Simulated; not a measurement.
# Te4Sn4, PBE: a self-consistent calculation at fixed positions

Program: an electronic-structure code (development build), plane waves with its own PAW datasets. The cell is strained, with displaced atoms. It was generated, and needn't be a real material.

## Input

Lengths are in Å, energies in eV and positions fractional. Keys for the starting density, mixing and convergence are left out.

```yaml
crystal:
  lattice:
    - [-3.178266, 0.000433, 3.160268]
    - [3.178884, -6.319395, 3.16002]
    - [3.185141, 6.326518, 3.168009]
  atoms:
    - { symbol: Te, position: [0.065568, 0.246018, 0.744208] }
    - { symbol: Te, position: [0.970437, 0.739269, 0.231569] }
    - { symbol: Te, position: [0.483074, 0.224405, 0.243405] }
    - { symbol: Te, position: [0.512406, 0.750051, 0.757871] }
    - { symbol: Sn, position: [0.007572, 0.999237, 0.002927] }
    - { symbol: Sn, position: [0.985655, 0.484311, 0.481507] }
    - { symbol: Sn, position: [0.470322, 0.037057, 0.499215] }
    - { symbol: Sn, position: [0.504526, 0.480522, 0.005542] }
kpoints:
  mp_grid: { grid: [4, 3, 3], shift: [0.5, 0.5, 0.0] }
magnetization:
  spin_polarized: false
scf:
  occupations: { method: fermi_dirac }
  lower_state_search: "off"
hamiltonian:
  pseudopotentials: { kind: paw }
  xc: pbe
basis:
  ecutwfc: 420
```

## Result

- Free energy: -52018.1218 eV per cell, -6502.2652 eV per atom (its zero depends on the PAW datasets)
- Energy extrapolated to zero smearing: -52018.1130 eV per cell
- Valence electrons: 120
- k-points at the start of the run: 18
- Spin: not polarised

Electrons near each atom are the smooth valence density's integral over a sphere (radii in Å: Te 1.40, Sn 1.40). The spheres may overlap, only waves up to 11 Å⁻¹ are summed, and the values aren't ionic charges.

| Atom | Electrons |
|---|---|
| Te 1 | 14.16 |
| Te 2 | 14.08 |
| Te 3 | 14.17 |
| Te 4 | 14.05 |
| Sn 5 | 12.08 |
| Sn 6 | 12.02 |
| Sn 7 | 12.15 |
| Sn 8 | 12.07 |

Long-wave Fourier components of the smooth valence density, as its integral over the cell times exp(-iG·r), in electrons:

| h k l | d, Å | Re | Im |
|---|---|---|---|
| 0 0 1 | 7.324 | 2.52 | -2.04 |
| 0 1 0 | 7.313 | 1.53 | -5.29 |
| 0 1 -1 | 6.323 | 0.36 | 4.19 |
| 0 1 1 | 4.487 | 0.07 | 4.69 |
| 1 0 0 | 4.482 | -1.03 | -4.19 |
| 1 0 -1 | 3.831 | -4.76 | 2.74 |
| 1 -1 0 | 3.829 | 7.08 | -6.75 |
| 0 1 -2 | 3.818 | -1.07 | -2.29 |
| 1 0 1 | 3.815 | 4.43 | -0.48 |
| 1 1 0 | 3.813 | -10.8 | -0.75 |
| 0 2 -1 | 3.813 | 3.33 | 6.88 |
| 0 0 2 | 3.662 | -6.04 | -1.87 |
| 1 -1 1 | 3.657 | -5.99 | 5.72 |
| 0 2 0 | 3.657 | -6.95 | -5.46 |

This state isn't known to be the ground state.
